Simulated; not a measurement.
# Mn2Br6Rb2, PBEsol: a self-consistent calculation at fixed positions

Program: an electronic-structure code (development build), plane waves with its own PAW datasets. The cell is strained, with displaced atoms. It was generated, and needn't be a real material.

## Input

Lengths are in Å, energies in eV and positions fractional. Keys for the starting density, mixing and convergence are left out.

```yaml
crystal:
  lattice:
    - [3.804368, 6.587379, 0.004355]
    - [-3.816386, 6.594317, -0.006591]
    - [0.009194, -0.001084, 6.408549]
  atoms:
    - { symbol: Mn, position: [0.013513, 0.996508, 0.002241] }
    - { symbol: Mn, position: [0.986329, 0.002101, 0.493435] }
    - { symbol: Br, position: [0.171385, 0.163736, 0.244895] }
    - { symbol: Br, position: [0.825541, 0.33538, 0.753453] }
    - { symbol: Br, position: [0.66923, 0.154496, 0.234304] }
    - { symbol: Br, position: [0.827183, 0.8373, 0.739622] }
    - { symbol: Br, position: [0.161489, 0.675166, 0.253521] }
    - { symbol: Br, position: [0.330714, 0.830261, 0.757767] }
    - { symbol: Rb, position: [0.326117, 0.337923, 0.75573] }
    - { symbol: Rb, position: [0.662658, 0.676011, 0.253036] }
kpoints:
  mp_grid: { grid: [3, 3, 3], shift: [0.5, 0.5, 0.0] }
magnetization:
  spin_polarized: false
scf:
  occupations: { method: fermi_dirac }
  lower_state_search: "off"
hamiltonian:
  pseudopotentials: { kind: paw }
  xc: pbesol
basis:
  ecutwfc: 420
```

## Result

- Free energy: -30596.3792 eV per cell, -3059.6379 eV per atom (its zero depends on the PAW datasets)
- Energy extrapolated to zero smearing: -30596.1301 eV per cell
- Valence electrons: 90
- k-points at the start of the run: 14
- Spin: not polarised

Electrons near each atom are the smooth valence density's integral over a sphere (radii in Å: Mn 1.40, Br 1.40, Rb 1.40). The spheres may overlap, only waves up to 11 Å⁻¹ are summed, and the values aren't ionic charges.

| Atom | Electrons |
|---|---|
| Mn 1 | 14.01 |
| Mn 2 | 13.98 |
| Br 3 | 6.02 |
| Br 4 | 6.01 |
| Br 5 | 6.03 |
| Br 6 | 6.02 |
| Br 7 | 6.03 |
| Br 8 | 6.02 |
| Rb 9 | 7.42 |
| Rb 10 | 7.42 |

Long-wave Fourier components of the smooth valence density, as its integral over the cell times exp(-iG·r), in electrons:

| h k l | d, Å | Re | Im |
|---|---|---|---|
| 0 1 0 | 6.603 | 26.8 | 0.90 |
| 1 0 0 | 6.592 | 25.7 | 0.04 |
| 1 1 0 | 6.591 | 25.6 | 0.50 |
| 0 0 1 | 6.409 | 0.80 | -0.72 |
| 0 1 -1 | 4.605 | -2.47 | 1.19 |
| 1 0 1 | 4.600 | 1.74 | -3.17 |
| 1 1 -1 | 4.595 | 2.51 | -1.65 |
| 1 1 1 | 4.594 | -1.73 | -1.91 |
| 0 1 1 | 4.593 | 2.95 | -2.45 |
| 1 0 -1 | 4.590 | -2.67 | -1.77 |
| 1 -1 0 | 3.810 | 25.6 | 0.59 |
| 1 2 0 | 3.809 | 25.6 | 0.65 |
| 2 1 0 | 3.804 | 25.4 | 0.35 |
| 0 2 0 | 3.301 | 7.29 | 0.62 |

This state isn't known to be the ground state.
